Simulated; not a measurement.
# Mg2Sb2Sr, r2SCAN: a self-consistent calculation at fixed positions

Program: an electronic-structure code (development build), plane waves with its own PAW datasets. The cell is strained, with displaced atoms. It was generated, and needn't be a real material.

## Input

Lengths are in Å, energies in eV and positions fractional. Keys for the starting density, mixing and convergence are left out.

```yaml
crystal:
  lattice:
    - [4.622405, -0.011787, -0.02999]
    - [-2.32141, 3.957767, 0.143173]
    - [-0.049962, 0.246573, 7.673273]
  atoms:
    - { symbol: Mg, position: [0.3323, 0.669213, 0.63662] }
    - { symbol: Mg, position: [0.643192, 0.327897, 0.403518] }
    - { symbol: Sb, position: [0.306728, 0.64527, 0.263816] }
    - { symbol: Sb, position: [0.631504, 0.291085, 0.738337] }
    - { symbol: Sr, position: [0.950786, 0.00081, 0.015605] }
kpoints:
  mp_grid: { grid: [5, 5, 3], shift: [0.5, 0.5, 0.5] }
magnetization:
  spin_polarized: false
scf:
  occupations: { method: fermi_dirac, width: 0.0144 }
  lower_state_search: "off"
hamiltonian:
  pseudopotentials: { kind: paw }
  xc: r2scan
basis:
  ecutwfc: 500
```

## Result

- Free energy: -20410.3161 eV per cell, -4082.0632 eV per atom (its zero depends on the PAW datasets)
- Energy extrapolated to zero smearing: -20410.3161 eV per cell
- Valence electrons: 60
- k-points at the start of the run: 38
- Spin: not polarised

Electrons near each atom are the smooth valence density's integral over a sphere (radii in Å: Mg 1.40, Sb 1.40, Sr 1.40). The spheres may overlap, only waves up to 11 Å⁻¹ are summed, and the values aren't ionic charges.

| Atom | Electrons |
|---|---|
| Mg 1 | 9.00 |
| Mg 2 | 9.02 |
| Sb 3 | 13.35 |
| Sb 4 | 13.43 |
| Sr 5 | 8.03 |

Long-wave Fourier components of the smooth valence density, as the integral over the cell of the density times exp(-iG·r), in electrons:

| h k l | d, Å | Re | Im |
|---|---|---|---|
| 0 0 1 | 7.661 | -7.35 | 0.88 |
| 1 -1 0 | 3.996 | -13.2 | 1.46 |
| 1 0 0 | 3.981 | -14.3 | -1.05 |
| 0 1 0 | 3.946 | -10.9 | -2.06 |
| 0 0 2 | 3.830 | -13.8 | -1.29 |
| 1 -1 -1 | 3.608 | 2.55 | 5.00 |
| 0 1 1 | 3.604 | 20.9 | 3.54 |
| 1 0 1 | 3.564 | 3.85 | -2.65 |
| 1 0 -1 | 3.501 | 20.6 | 5.33 |
| 1 -1 1 | 3.481 | 19.3 | 1.14 |
| 0 1 -1 | 3.419 | 2.54 | -1.10 |
| 0 1 2 | 2.841 | 20.2 | -2.66 |
| 1 -1 -2 | 2.828 | 2.77 | -1.87 |
| 1 0 2 | 2.790 | 3.01 | 4.56 |

This state isn't known to be the ground state.
